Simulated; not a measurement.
# Bi2O4ClGd, PBE: a self-consistent calculation at fixed positions

Program: an electronic-structure code (development build), plane waves with its own PAW datasets. The cell matches entry 1526493 of the Crystallography Open Database, at 1.005 times its volume per atom.

## Input

Lengths are in Å, energies in eV and positions fractional. Keys for the starting density, mixing and convergence are left out.

```yaml
crystal:
  lattice:
    - [3.88277543, 0.0, 0.0]
    - [0.0, 3.88277543, 0.0]
    - [0.0, 0.0, 8.93805728]
  atoms:
    - { symbol: Bi, position: [0.5, 0.5, 0.7176] }
    - { symbol: Bi, position: [0.5, 0.5, 0.2824] }
    - { symbol: O, position: [0.5, 0.0, 0.843] }
    - { symbol: O, position: [0.0, 0.5, 0.843] }
    - { symbol: O, position: [0.5, 0.0, 0.157] }
    - { symbol: O, position: [0.0, 0.5, 0.157] }
    - { symbol: Cl, position: [0.0, 0.0, 0.5] }
    - { symbol: Gd, position: [0.0, 0.0, 0.0] }
kpoints:
  mp_grid: { grid: [5, 5, 2], shift: [0.5, 0.5, 0.0] }
magnetization:
  spin_polarized: true
scf:
  occupations: { method: gaussian, width: 0.1141 }
hamiltonian:
  pseudopotentials: { kind: paw }
  xc: pbe
basis:
  ecutwfc: 420
```

## Result

- Free energy: -37480.5767 eV per cell, -4685.0721 eV per atom (its zero depends on the PAW datasets)
- Energy extrapolated to zero smearing: -37480.5767 eV per cell
- Valence electrons: 79
- k-points at the start of the run: 12
- Spin: collinear
- Total spin moment of the cell: about 7.0 μB

Electrons near each atom are the smooth valence density's integral over a sphere (radii in Å: Bi 1.40, O 0.95, Cl 1.28, Gd 1.40). The spheres may overlap, only waves up to 11 Å⁻¹ are summed, and the values aren't ionic charges. The spin moments are the program's own, from other spheres that don't overlap.

| Atom | Electrons | Spin moment, μB |
|---|---|---|
| Bi 1 | 12.72 | 0.00 |
| Bi 2 | 12.72 | 0.00 |
| O 3 | 5.70 | 0.01 |
| O 4 | 5.70 | 0.01 |
| O 5 | 5.70 | 0.01 |
| O 6 | 5.70 | 0.01 |
| Cl 7 | 6.19 | 0.00 |
| Gd 8 | 15.78 | 6.82 |

Long-wave Fourier components of the smooth valence density, as its integral over the cell times exp(-iG·r), in electrons:

| h k l | d, Å | Re | Im |
|---|---|---|---|
| 0 0 1 | 8.938 | 17.5 | 0.00 |
| 0 0 2 | 4.469 | -9.33 | 0.00 |
| 0 1 0 | 3.883 | -2.18 | 0.00 |
| 1 0 0 | 3.883 | -2.18 | 0.00 |
| 0 1 1 | 3.561 | 11.4 | 0.00 |
| 0 1 -1 | 3.561 | 11.4 | 0.00 |
| 1 0 1 | 3.561 | 11.4 | 0.00 |
| 1 0 -1 | 3.561 | 11.4 | 0.00 |
| 0 0 3 | 2.979 | -1.89 | 0.00 |
| 0 1 2 | 2.931 | 27.7 | 0.00 |
| 0 1 -2 | 2.931 | 27.7 | 0.00 |
| 1 0 2 | 2.931 | 27.7 | 0.00 |
| 1 0 -2 | 2.931 | 27.7 | 0.00 |
| 1 1 0 | 2.745 | 9.87 | 0.00 |

This state isn't known to be the ground state.
